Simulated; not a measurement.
# Cu2La2S2O2, PBE: a self-consistent calculation at fixed positions

Program: an electronic-structure code (development build), plane waves with its own PAW datasets. The cell is a known structure type with other elements put in, at an estimated volume. It was generated, and needn't be a real material.

## Input

Lengths are in Å, energies in eV and positions fractional. Keys for the starting density, mixing and convergence are left out.

```yaml
crystal:
  lattice:
    - [3.9807844, 0.0, 0.0]
    - [0.0, 3.9807844, 0.0]
    - [0.0, 0.0, 8.61075048]
  atoms:
    - { symbol: Cu, position: [0.25, 0.75, 0.5], spin: 1, spin_axis: [0.0, 0.0, 1.0] }
    - { symbol: Cu, position: [0.75, 0.25, 0.5], spin: 1, spin_axis: [0.0, 0.0, 1.0] }
    - { symbol: La, position: [0.25, 0.25, 0.1398] }
    - { symbol: La, position: [0.75, 0.75, 0.8602] }
    - { symbol: S, position: [0.25, 0.25, 0.6698] }
    - { symbol: S, position: [0.75, 0.75, 0.3302] }
    - { symbol: O, position: [0.25, 0.75, 0.0] }
    - { symbol: O, position: [0.75, 0.25, 0.0] }
kpoints:
  mp_grid: { grid: [5, 5, 2], shift: [0.5, 0.5, 0.5] }
magnetization:
  noncollinear: true
  spin_orbit: false
scf:
  occupations: { method: fermi_dirac }
hamiltonian:
  pseudopotentials: { kind: paw }
  xc: pbe
basis:
  ecutwfc: 420
```

## Result

- Free energy: -28700.7914 eV per cell, -3587.5989 eV per atom (its zero depends on the PAW datasets)
- Energy extrapolated to zero smearing: -28700.7914 eV per cell
- Valence electrons: 84
- k-points at the start of the run: 6
- Spin: spinor wavefunctions, with every site's spin moment under 0.01 μB

Electrons near each atom are the smooth valence density's integral over a sphere (radii in Å: Cu 1.40, La 1.40, S 1.32, O 0.95). The spheres may overlap, only waves up to 11 Å⁻¹ are summed, and the values aren't ionic charges.

| Atom | Electrons |
|---|---|
| Cu 1 | 18.45 |
| Cu 2 | 18.45 |
| La 3 | 8.37 |
| La 4 | 8.37 |
| S 5 | 5.40 |
| S 6 | 5.40 |
| O 7 | 5.76 |
| O 8 | 5.76 |

Long-wave Fourier components of the smooth valence density, as its integral over the cell times exp(-iG·r), in electrons:

| h k l | d, Å | Re | Im |
|---|---|---|---|
| 0 0 1 | 8.611 | -18.0 | 0.00 |
| 0 0 2 | 4.305 | 36.9 | 0.00 |
| 0 1 1 | 3.613 | -2.11 | 0.00 |
| 0 1 -1 | 3.613 | 2.11 | 0.00 |
| 1 0 1 | 3.613 | -2.11 | 0.00 |
| 1 0 -1 | 3.613 | 2.11 | 0.00 |
| 0 1 2 | 2.923 | -11.9 | 0.00 |
| 0 1 -2 | 2.923 | 11.9 | 0.00 |
| 1 0 2 | 2.923 | -11.9 | 0.00 |
| 1 0 -2 | 2.923 | 11.9 | 0.00 |
| 0 0 3 | 2.870 | -21.4 | 0.00 |
| 1 1 0 | 2.815 | 25.1 | 0.00 |
| 1 -1 0 | 2.815 | -25.1 | 0.00 |
| 1 1 1 | 2.675 | -21.4 | 0.00 |

This state isn't known to be the ground state.
